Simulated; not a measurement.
# Ge4Rh4Lu4, LDA: a self-consistent calculation at fixed positions

Program: an electronic-structure code (development build), plane waves with its own PAW datasets. The cell is disordered. It was generated, and needn't be a real material.

## Input

Lengths are in Å, energies in eV and positions fractional. Keys for the starting density, mixing and convergence are left out.

```yaml
crystal:
  lattice:
    - [4.860976, -0.332571, 1.346488]
    - [-0.598573, 6.77513, -0.242909]
    - [-1.149881, -0.982405, 6.814638]
  atoms:
    - { symbol: Ge, position: [0.182255, 0.141065, 0.763613] }
    - { symbol: Ge, position: [0.370002, 0.851047, 0.640003] }
    - { symbol: Ge, position: [0.471538, 0.291195, 0.170574] }
    - { symbol: Ge, position: [0.203349, 0.586194, 0.814961] }
    - { symbol: Rh, position: [0.808351, 0.939985, 0.462389] }
    - { symbol: Rh, position: [0.316672, 0.997149, 0.346942] }
    - { symbol: Rh, position: [0.880428, 0.809738, 0.777698] }
    - { symbol: Rh, position: [0.267923, 0.358457, 0.508415] }
    - { symbol: Lu, position: [0.731175, 0.324202, 0.807203] }
    - { symbol: Lu, position: [0.815801, 0.517997, 0.423309] }
    - { symbol: Lu, position: [0.5443, 0.680486, 0.103595] }
    - { symbol: Lu, position: [0.944983, 0.139212, 0.131319] }
kpoints:
  mp_grid: { grid: [4, 3, 3], shift: [0.0, 0.0, 0.0] }
magnetization:
  spin_polarized: false
scf:
  occupations: { method: cold, width: 0.0719 }
  lower_state_search: "off"
hamiltonian:
  pseudopotentials: { kind: paw }
  xc: lda
basis:
  ecutwfc: 420
```

## Result

- Free energy: -99952.0959 eV per cell, -8329.3413 eV per atom (its zero depends on the PAW datasets)
- Energy extrapolated to zero smearing: -99952.0970 eV per cell
- Valence electrons: 224
- k-points at the start of the run: 19
- Spin: not polarised

Electrons near each atom are the smooth valence density's integral over a sphere (radii in Å: Ge 1.40, Rh 1.40, Lu 1.40). The spheres may overlap, only waves up to 11 Å⁻¹ are summed, and the values aren't ionic charges.

| Atom | Electrons |
|---|---|
| Ge 1 | 13.39 |
| Ge 2 | 13.33 |
| Ge 3 | 13.45 |
| Ge 4 | 13.30 |
| Rh 5 | 16.34 |
| Rh 6 | 16.39 |
| Rh 7 | 16.43 |
| Rh 8 | 16.50 |
| Lu 9 | 23.05 |
| Lu 10 | 23.00 |
| Lu 11 | 23.01 |
| Lu 12 | 23.10 |

Long-wave Fourier components of the smooth valence density, as the integral over the cell of the density times exp(-iG·r), in electrons:

| h k l | d, Å | Re | Im |
|---|---|---|---|
| 0 0 1 | 6.864 | -11.0 | 3.08 |
| 0 1 0 | 6.647 | -0.77 | -11.7 |
| 0 1 -1 | 5.165 | 3.39 | 1.18 |
| 1 0 0 | 4.971 | 2.10 | 16.3 |
| 0 1 1 | 4.462 | -9.08 | -13.7 |
| 1 -1 0 | 4.289 | 20.4 | -1.27 |
| 1 0 1 | 4.205 | 0.15 | 24.7 |
| 1 -1 1 | 3.951 | 14.8 | 3.28 |
| 1 0 -1 | 3.868 | -15.0 | -7.57 |
| 1 1 0 | 3.731 | 10.3 | -29.2 |
| 0 0 2 | 3.432 | -17.7 | 0.97 |
| 1 -1 -1 | 3.389 | -0.62 | 41.7 |
| 0 2 0 | 3.324 | -8.11 | 2.11 |
| 1 1 -1 | 3.300 | 56.2 | -10.2 |

This state isn't known to be the ground state.
